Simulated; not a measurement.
# YbAu, a composed functional: a self-consistent calculation at fixed positions

Program: an electronic-structure code (development build), plane waves with its own PAW datasets. The cell is a known structure type with other elements put in, then strained and with its atoms displaced. It was generated, and needn't be a real material.

## Input

Lengths are in Å, energies in eV and positions fractional. Keys for the starting density, mixing and convergence are left out.

```yaml
crystal:
  lattice:
    - [3.420654, 0.019045, -0.001916]
    - [0.019045, 3.446944, -0.003218]
    - [-0.001916, -0.003218, 3.43513]
  atoms:
    - { symbol: Yb, position: [0.511723, 0.45519, 0.495883], spin: 1.0 }
    - { symbol: Au, position: [0.991096, 0.957809, 0.912525] }
kpoints:
  mp_grid: { grid: [5, 5, 5], shift: [0, 0, 0] }
magnetization:
  spin_polarized: true
scf:
  occupations: { method: fermi_dirac, width: 0.0118 }
hamiltonian:
  pseudopotentials: { kind: paw }
  xc:
    exchange: pbe
    correlation: pbe
    exx: { coeff: 0.444, omega: 0.144 }
basis:
  ecutwfc: 420
```

## Result

- Free energy: -26949.2883 eV per cell, -13474.6442 eV per atom (its zero depends on the PAW datasets)
- Energy extrapolated to zero smearing: -26949.2883 eV per cell
- Valence electrons: 43
- k-points at the start of the run: 63
- Spin: collinear
- Total spin moment of the cell: about 1.1 μB

Electrons near each atom are the smooth valence density's integral over a sphere (radii in Å: Yb 1.40, Au 1.40). The spheres may overlap, only waves up to 11 Å⁻¹ are summed, and the values aren't ionic charges. The spin moments are the program's own, from other spheres that don't overlap.

| Atom | Electrons | Spin moment, μB |
|---|---|---|
| Yb 1 | 21.94 | 1.02 |
| Au 2 | 18.11 | 0.01 |

Long-wave Fourier components of the smooth valence density, as the integral over the cell of the density times exp(-iG·r), in electrons:

| h k l | d, Å | Re | Im |
|---|---|---|---|
| 0 1 0 | 3.447 | -4.12 | -1.42 |
| 0 0 1 | 3.435 | -6.30 | 6.45 |
| 1 0 0 | 3.421 | -4.31 | 2.03 |
| 1 1 0 | 2.442 | 22.6 | 5.87 |
| 0 1 -1 | 2.435 | 22.5 | 0.90 |
| 0 1 1 | 2.431 | 19.7 | 11.0 |
| 1 0 -1 | 2.425 | 22.1 | -5.82 |
| 1 0 1 | 2.422 | 21.6 | 4.65 |
| 1 -1 0 | 2.414 | 22.1 | -6.76 |
| 1 1 -1 | 1.992 | -4.84 | -3.69 |
| 1 1 1 | 1.988 | -6.98 | 2.53 |
| 1 -1 1 | 1.976 | -4.62 | 6.03 |
| 1 -1 -1 | 1.975 | -5.87 | -0.34 |
| 0 2 0 | 1.723 | 12.8 | 7.88 |

A later search on this cell and these settings reached a state 1.5 meV per atom lower, so the state above isn't the ground state.
